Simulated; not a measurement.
# Rb2O6N2, PBE: a self-consistent calculation at fixed positions

Program: an electronic-structure code (development build), plane waves with its own PAW datasets. The cell is strained, with displaced atoms. It was generated, and needn't be a real material.

## Input

Lengths are in Å, energies in eV and positions fractional. Keys for the starting density, mixing and convergence are left out.

```yaml
crystal:
  lattice:
    - [5.541489, 0.022386, 0.254247]
    - [0.020467, 5.264626, 0.134598]
    - [0.21526, 0.124648, 4.85969]
  atoms:
    - { symbol: Rb, position: [0.99603, 0.500946, 0.607038] }
    - { symbol: Rb, position: [0.498856, 0.997496, 0.401215] }
    - { symbol: O, position: [0.997821, 0.000854, 0.260852] }
    - { symbol: O, position: [0.500456, 0.49571, 0.742694] }
    - { symbol: O, position: [0.187921, 0.997227, 0.870473] }
    - { symbol: O, position: [0.807549, 0.001108, 0.866172] }
    - { symbol: O, position: [0.69068, 0.499994, 0.129269] }
    - { symbol: O, position: [0.311717, 0.501319, 0.127708] }
    - { symbol: "N", position: [0.999478, 0.998441, 0.000958] }
    - { symbol: "N", position: [0.499261, 0.501726, 0.001909] }
kpoints:
  mp_grid: { grid: [3, 4, 4], shift: [0.0, 0.0, 0.0] }
magnetization:
  spin_polarized: false
scf:
  occupations: { method: fermi_dirac }
  lower_state_search: "off"
hamiltonian:
  pseudopotentials: { kind: paw }
  xc: pbe
basis:
  ecutwfc: 420
```

## Result

- Free energy: -10701.2834 eV per cell, -1070.1283 eV per atom (its zero depends on the PAW datasets)
- Energy extrapolated to zero smearing: -10701.2834 eV per cell
- Valence electrons: 64
- k-points at the start of the run: 26
- Spin: not polarised

Electrons near each atom are the smooth valence density's integral over a sphere (radii in Å: Rb 1.40, O 0.95, N 1.02). The spheres may overlap, only waves up to 11 Å⁻¹ are summed, and the values aren't ionic charges.

| Atom | Electrons |
|---|---|
| Rb 1 | 7.49 |
| Rb 2 | 7.48 |
| O 3 | 5.97 |
| O 4 | 5.98 |
| O 5 | 6.18 |
| O 6 | 5.89 |
| O 7 | 5.94 |
| O 8 | 6.22 |
| N 9 | 6.89 |
| N 10 | 7.04 |

Long-wave Fourier components of the smooth valence density, as the integral over the cell of the density times exp(-iG·r), in electrons:

| h k l | d, Å | Re | Im |
|---|---|---|---|
| 1 0 0 | 5.525 | -0.05 | 0.38 |
| 0 1 0 | 5.259 | -0.01 | 0.15 |
| 0 0 1 | 4.840 | 11.7 | 0.36 |
| 1 1 0 | 3.818 | 13.7 | -0.01 |
| 1 0 1 | 3.814 | -0.15 | 1.78 |
| 1 -1 0 | 3.801 | 13.4 | -0.12 |
| 0 1 1 | 3.655 | -0.28 | -1.70 |
| 1 0 -1 | 3.489 | 0.09 | -1.65 |
| 0 1 -1 | 3.475 | -0.53 | 1.60 |
| 1 1 1 | 3.153 | 16.9 | -0.03 |
| 1 -1 1 | 3.026 | 16.6 | -0.19 |
| 1 -1 -1 | 2.954 | 15.7 | 0.29 |
| 1 1 -1 | 2.863 | 15.9 | 0.25 |
| 2 0 0 | 2.762 | 8.70 | 0.29 |

This state isn't known to be the ground state.
